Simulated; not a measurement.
# Pt4Sn4Hf4, r2SCAN: a self-consistent calculation at fixed positions

Program: an electronic-structure code (development build), plane waves with its own PAW datasets. The cell is strained, with displaced atoms. It was generated, and needn't be a real material.

## Input

Lengths are in Å, energies in eV and positions fractional. Keys for the starting density, mixing and convergence are left out.

```yaml
crystal:
  lattice:
    - [-3.206285, 3.188625, 6.250383]
    - [3.128752, -3.086366, 6.160487]
    - [3.166271, 3.136247, 0.006182]
  atoms:
    - { symbol: Pt, position: [0.2354, 0.279312, 0.9648] }
    - { symbol: Pt, position: [0.254481, 0.758005, 0.494604] }
    - { symbol: Pt, position: [0.748292, 0.262669, 0.532964] }
    - { symbol: Pt, position: [0.758228, 0.753039, 0.97434] }
    - { symbol: Sn, position: [0.99096, 0.019461, 0.015945] }
    - { symbol: Sn, position: [0.998533, 0.498545, 0.465937] }
    - { symbol: Sn, position: [0.49622, 0.994287, 0.467951] }
    - { symbol: Sn, position: [0.479414, 0.519051, 0.976233] }
    - { symbol: Hf, position: [0.109843, 0.154899, 0.470501] }
    - { symbol: Hf, position: [0.104682, 0.614606, 0.003774] }
    - { symbol: Hf, position: [0.632127, 0.126582, 0.003965] }
    - { symbol: Hf, position: [0.622404, 0.622933, 0.500812] }
kpoints:
  mp_grid: { grid: [3, 3, 4], shift: [0.0, 0.0, 0.0] }
magnetization:
  spin_polarized: false
scf:
  occupations: { method: fermi_dirac }
  lower_state_search: "off"
hamiltonian:
  pseudopotentials: { kind: paw }
  xc: r2scan
basis:
  ecutwfc: 500
```

## Result

- Free energy: -137234.3503 eV per cell, -11436.1959 eV per atom (its zero depends on the PAW datasets)
- Energy extrapolated to zero smearing: -137234.2457 eV per cell
- Valence electrons: 232
- k-points at the start of the run: 19
- Spin: not polarised

Electrons near each atom are the smooth valence density's integral over a sphere (radii in Å: Pt 1.40, Sn 1.40, Hf 1.40). The spheres may overlap, only waves up to 11 Å⁻¹ are summed, and the values aren't ionic charges.

| Atom | Electrons |
|---|---|
| Pt 1 | 17.23 |
| Pt 2 | 17.02 |
| Pt 3 | 17.20 |
| Pt 4 | 17.18 |
| Sn 5 | 12.56 |
| Sn 6 | 12.80 |
| Sn 7 | 12.52 |
| Sn 8 | 12.55 |
| Hf 9 | 24.38 |
| Hf 10 | 24.50 |
| Hf 11 | 24.24 |
| Hf 12 | 24.34 |

Long-wave Fourier components of the smooth valence density, as the integral over the cell of the density times exp(-iG·r), in electrons:

| h k l | d, Å | Re | Im |
|---|---|---|---|
| 1 0 0 | 7.311 | 5.88 | 3.40 |
| 0 1 0 | 7.171 | -8.10 | -3.77 |
| 1 1 0 | 6.205 | -4.64 | -1.72 |
| 1 -1 0 | 4.457 | -1.76 | 11.9 |
| 0 0 1 | 4.456 | 0.37 | -0.89 |
| 1 0 -1 | 3.816 | 8.59 | 6.17 |
| 0 1 1 | 3.801 | 0.94 | -4.14 |
| 1 0 1 | 3.795 | -0.47 | -4.10 |
| 2 1 0 | 3.782 | -9.26 | 5.04 |
| 0 1 -1 | 3.769 | 0.09 | 6.11 |
| 1 2 0 | 3.723 | 3.02 | -0.87 |
| 2 0 0 | 3.655 | -5.48 | -73.2 |
| 1 1 1 | 3.625 | -17.0 | 82.8 |
| 1 1 -1 | 3.615 | -11.0 | 78.4 |

This state isn't known to be the ground state.
